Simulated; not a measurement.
# Ba16O16, PBE +U: a self-consistent calculation at fixed positions

Program: an electronic-structure code (development build), plane waves with its own PAW datasets. The cell is a crystal's, with a point defect. It was generated, and needn't be a real material.

## Input

Lengths are in Å, energies in eV and positions fractional. Keys for the starting density, mixing and convergence are left out.

```yaml
crystal:
  lattice:
    - [-5.56287361, 5.56287361, 5.56287361]
    - [5.56287361, -5.56287361, 5.56287361]
    - [5.56287361, 5.56287361, -5.56287361]
  atoms:
    - { symbol: Ba, position: [0.994472113, 0.994472113, 0.0] }
    - { symbol: Ba, position: [0.994472113, 0.25, 0.744472113] }
    - { symbol: Ba, position: [0.0, 0.5, 0.5] }
    - { symbol: Ba, position: [0.0, 0.75, 0.25] }
    - { symbol: Ba, position: [0.25, 0.994472113, 0.744472113] }
    - { symbol: Ba, position: [0.25, 0.25, 0.5] }
    - { symbol: Ba, position: [0.25, 0.505527887, 0.255527887] }
    - { symbol: Ba, position: [0.25, 0.75, 0.0] }
    - { symbol: Ba, position: [0.5, 0.0, 0.5] }
    - { symbol: Ba, position: [0.505527887, 0.25, 0.255527887] }
    - { symbol: Ba, position: [0.505527887, 0.505527887, 0.0] }
    - { symbol: Ba, position: [0.5, 0.75, 0.75] }
    - { symbol: Ba, position: [0.75, 0.0, 0.25] }
    - { symbol: Ba, position: [0.75, 0.25, 0.0] }
    - { symbol: Ba, position: [0.75, 0.5, 0.75] }
    - { symbol: Ba, position: [0.75, 0.75, 0.5] }
    - { symbol: O, position: [0.5, 0.5, 0.5] }
    - { symbol: O, position: [0.5, 0.75, 0.25] }
    - { symbol: O, position: [0.5, 0.0, 0.0] }
    - { symbol: O, position: [0.5, 0.25, 0.75] }
    - { symbol: O, position: [0.75, 0.5, 0.25] }
    - { symbol: O, position: [0.75, 0.75, 0.0] }
    - { symbol: O, position: [0.75, 0.0, 0.75] }
    - { symbol: O, position: [0.75, 0.25, 0.5] }
    - { symbol: O, position: [0.0, 0.5, 0.0] }
    - { symbol: O, position: [0.0, 0.75, 0.75] }
    - { symbol: O, position: [0.0, 0.0, 0.5] }
    - { symbol: O, position: [0.0, 0.25, 0.25] }
    - { symbol: O, position: [0.25, 0.5, 0.75] }
    - { symbol: O, position: [0.25, 0.75, 0.5] }
    - { symbol: O, position: [0.25, 0.0, 0.25] }
    - { symbol: O, position: [0.25, 0.25, 0.0], spin: 1.0 }
kpoints:
  mp_grid: { grid: [3, 3, 3], shift: [0.0, 0.0, 0.0] }
magnetization:
  spin_polarized: true
scf:
  occupations: { method: fermi_dirac }
hamiltonian:
  pseudopotentials: { kind: paw }
  xc: pbe
  hubbard:
    projectors: all-electron-ortho-atomic
    sites: [{ species: O, l: p, u_eff: 6.97 }]
basis:
  ecutwfc: 420
total_charge: 1
```

## Result

- Free energy: -104294.7236 eV per cell, -3259.2101 eV per atom (its zero depends on the PAW datasets)
- Energy extrapolated to zero smearing: -104294.7235 eV per cell
- Valence electrons: 255
- k-points at the start of the run: 14 (the crystal's symmetry wasn't imposed)
- Spin: collinear

Electrons near each atom are the smooth valence density's integral over a sphere (radii in Å: Ba 1.40, O 0.95). The spheres may overlap, only waves up to 11 Å⁻¹ are summed, and the values aren't ionic charges. The spin moments are the program's own, from other spheres that don't overlap.

| Atom | Electrons | Spin moment, μB |
|---|---|---|
| Ba 1 | 7.37 | 0.00 |
| Ba 2 | 7.37 | 0.00 |
| Ba 3 | 7.38 | 0.00 |
| Ba 4 | 7.38 | 0.00 |
| Ba 5 | 7.37 | 0.00 |
| Ba 6 | 7.38 | 0.00 |
| Ba 7 | 7.37 | 0.00 |
| Ba 8 | 7.38 | 0.00 |
| Ba 9 | 7.38 | 0.00 |
| Ba 10 | 7.37 | 0.00 |
| Ba 11 | 7.37 | 0.00 |
| Ba 12 | 7.38 | 0.00 |
| Ba 13 | 7.38 | 0.00 |
| Ba 14 | 7.38 | 0.00 |
| Ba 15 | 7.38 | 0.00 |
| Ba 16 | 7.38 | 0.00 |
| O 17 | 5.67 | 0.00 |
| O 18 | 5.67 | 0.00 |
| O 19 | 5.67 | 0.00 |
| O 20 | 5.67 | 0.00 |
| O 21 | 5.67 | 0.00 |
| O 22 | 5.68 | 0.01 |
| O 23 | 5.67 | 0.00 |
| O 24 | 5.68 | 0.01 |
| O 25 | 5.67 | 0.00 |
| O 26 | 5.67 | 0.00 |
| O 27 | 5.67 | 0.00 |
| O 28 | 5.67 | 0.00 |
| O 29 | 5.67 | 0.00 |
| O 30 | 5.68 | 0.01 |
| O 31 | 5.67 | 0.00 |
| O 32 | 5.45 | 0.91 |

Long-wave Fourier components of the smooth valence density, as its integral over the cell times exp(-iG·r), in electrons:

| h k l | d, Å | Re | Im |
|---|---|---|---|
| 0 0 1 | 7.867 | -1.42 | 0.00 |
| 0 1 0 | 7.867 | 0.00 | 1.44 |
| 0 1 -1 | 7.867 | 0.00 | 1.42 |
| 1 0 0 | 7.867 | 0.00 | 1.44 |
| 1 0 -1 | 7.867 | 0.00 | 1.42 |
| 1 -1 0 | 7.867 | -1.44 | 0.00 |
| 1 1 -1 | 5.563 | 0.45 | 0.00 |
| 1 -1 1 | 5.563 | -0.45 | 0.00 |
| 1 -1 -1 | 5.563 | -0.45 | 0.00 |
| 0 2 -1 | 4.542 | 1.12 | 0.00 |
| 1 1 0 | 4.542 | 1.15 | 0.00 |
| 1 1 -2 | 4.542 | 1.04 | 0.00 |
| 2 0 -1 | 4.542 | 1.12 | 0.00 |
| 0 1 1 | 4.542 | 0.00 | 1.12 |

This state isn't known to be the ground state.
